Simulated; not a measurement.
# OH2, B3LYP: a self-consistent calculation at fixed positions

Program: an electronic-structure code (development build), plane waves with its own PAW datasets. The system is an isolated atom, molecule or cluster in a periodic box.

## Input

Lengths are in Å, energies in eV and positions fractional. Keys for the starting density, mixing and convergence are left out.

```yaml
crystal:
  lattice:
    - [10.69558, 0.0, 0.0]
    - [0.0, 11.229394, 0.0]
    - [0.0, 0.0, 11.247731]
  atoms:
    - { symbol: O, position: [0.519897002, 0.457280222, 0.484954665] }
    - { symbol: H, position: [0.480102998, 0.46071815, 0.543465257] }
    - { symbol: H, position: [0.484080038, 0.542719778, 0.456534743] }
kpoints:
  mp_grid: { grid: [1, 1, 1], shift: [0, 0, 0] }
magnetization:
  spin_polarized: false
scf:
  occupations: { method: fermi_dirac, width: 0.0559 }
hamiltonian:
  pseudopotentials: { kind: paw }
  xc: b3lyp
basis:
  ecutwfc: 420
```

## Result

- Free energy: -599.8913 eV per cell, -199.9638 eV per atom (its zero depends on the PAW datasets)
- Valence electrons: 8
- k-points at the start of the run: 1
- Spin: not polarised

Electrons near each atom are the smooth valence density's integral over a sphere (radii in Å: O 0.95, H 0.66). The spheres may overlap, only waves up to 11 Å⁻¹ are summed, and the values aren't ionic charges.

| Atom | Electrons |
|---|---|
| O 1 | 6.05 |
| H 2 | 1.69 |
| H 3 | 0.81 |

Long-wave Fourier components of the smooth valence density, as its integral over the cell times exp(-iG·r), in electrons:

| h k l | d, Å | Re | Im |
|---|---|---|---|
| 0 0 1 | 11.248 | -7.70 | -0.62 |
| 0 1 0 | 11.229 | -7.51 | -1.69 |
| 1 0 0 | 10.696 | -7.68 | 0.66 |
| 0 1 1 | 7.947 | 7.14 | 2.22 |
| 0 1 -1 | 7.947 | 7.33 | 1.05 |
| 1 0 1 | 7.751 | 7.47 | -0.04 |
| 1 0 -1 | 7.751 | 7.35 | -1.24 |
| 1 1 0 | 7.745 | 7.41 | 1.01 |
| 1 -1 0 | 7.745 | 7.03 | -2.24 |
| 1 1 1 | 6.379 | -7.11 | -1.55 |
| 1 1 -1 | 6.379 | -7.18 | -0.39 |
| 1 -1 1 | 6.379 | -6.93 | 1.64 |
| 1 -1 -1 | 6.379 | -6.63 | 2.71 |
| 0 0 2 | 5.624 | 6.91 | 1.14 |

This state isn't known to be the ground state.
